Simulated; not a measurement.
# Dy4Cu2Zn10, a composed functional: a self-consistent calculation at fixed positions

Program: an electronic-structure code (development build), plane waves with its own PAW datasets. The cell is a known structure type with other elements put in, at an estimated volume. It was generated, and needn't be a real material.

## Input

Lengths are in Å, energies in eV and positions fractional. Keys for the starting density, mixing and convergence are left out.

```yaml
crystal:
  lattice:
    - [4.268666, 0.0, 0.0]
    - [2.134333, -7.952824, 0.0]
    - [0.0, 0.0, -8.725537]
  atoms:
    - { symbol: Dy, position: [0.79629, 0.40742, 0.75] }
    - { symbol: Dy, position: [0.20371, 0.59258, 0.25] }
    - { symbol: Dy, position: [0.0, 0.0, 0.0] }
    - { symbol: Dy, position: [0.0, 0.0, 0.5] }
    - { symbol: Cu, position: [0.44644, 0.10712, 0.75] }
    - { symbol: Cu, position: [0.55356, 0.89288, 0.25] }
    - { symbol: Zn, position: [0.18528, 0.62944, 0.89095] }
    - { symbol: Zn, position: [0.81472, 0.37056, 0.39095] }
    - { symbol: Zn, position: [0.81472, 0.37056, 0.10905] }
    - { symbol: Zn, position: [0.18528, 0.62944, 0.60905] }
    - { symbol: Zn, position: [0.34219, 0.31562, 0.984] }
    - { symbol: Zn, position: [0.65781, 0.68438, 0.484] }
    - { symbol: Zn, position: [0.65781, 0.68438, 0.016] }
    - { symbol: Zn, position: [0.34219, 0.31562, 0.516] }
    - { symbol: Zn, position: [0.60777, 0.78446, 0.75] }
    - { symbol: Zn, position: [0.39223, 0.21554, 0.25] }
kpoints:
  mp_grid: { grid: [5, 3, 2], shift: [0.5, 0.0, 0.5] }
magnetization:
  spin_polarized: false
scf:
  occupations: { method: fermi_dirac }
  lower_state_search: "off"
hamiltonian:
  pseudopotentials: { kind: paw }
  xc:
    exchange: { pbe: { weight: 1.0, kappa: 0.622, mu: 0.1176 } }
    correlation: pbe
basis:
  ecutwfc: 420
```

## Result

- Free energy: -87761.8344 eV per cell, -5485.1146 eV per atom (its zero depends on the PAW datasets)
- Energy extrapolated to zero smearing: -87760.2206 eV per cell
- Valence electrons: 238
- k-points at the start of the run: 8
- Spin: not polarised

Electrons near each atom are the smooth valence density's integral over a sphere (radii in Å: Dy 1.40, Cu 1.40, Zn 1.40). The spheres may overlap, only waves up to 11 Å⁻¹ are summed, and the values aren't ionic charges.

| Atom | Electrons |
|---|---|
| Dy 1 | 17.94 |
| Dy 2 | 17.94 |
| Dy 3 | 17.80 |
| Dy 4 | 17.80 |
| Cu 5 | 18.41 |
| Cu 6 | 18.41 |
| Zn 7 | 11.52 |
| Zn 8 | 11.52 |
| Zn 9 | 11.52 |
| Zn 10 | 11.52 |
| Zn 11 | 11.54 |
| Zn 12 | 11.54 |
| Zn 13 | 11.54 |
| Zn 14 | 11.54 |
| Zn 15 | 11.40 |
| Zn 16 | 11.40 |

Long-wave Fourier components of the smooth valence density, as its integral over the cell times exp(-iG·r), in electrons:

| h k l | d, Å | Re | Im |
|---|---|---|---|
| 0 1 0 | 7.953 | -9.88 | 0.00 |
| 0 1 1 | 5.878 | 4.07 | 0.00 |
| 0 1 -1 | 5.878 | -4.07 | 0.00 |
| 0 0 2 | 4.363 | -6.20 | 0.00 |
| 1 0 0 | 4.123 | -13.0 | 0.00 |
| 1 1 0 | 4.123 | -13.0 | 0.00 |
| 0 2 0 | 3.976 | 3.14 | 0.00 |
| 0 1 2 | 3.825 | 4.72 | 0.00 |
| 0 1 -2 | 3.825 | 4.72 | 0.00 |
| 1 0 1 | 3.728 | -4.01 | 0.00 |
| 1 0 -1 | 3.728 | 4.01 | 0.00 |
| 1 1 1 | 3.728 | 4.01 | 0.00 |
| 1 1 -1 | 3.728 | -4.01 | 0.00 |
| 0 2 1 | 3.618 | 17.3 | 0.00 |

This state isn't known to be the ground state.
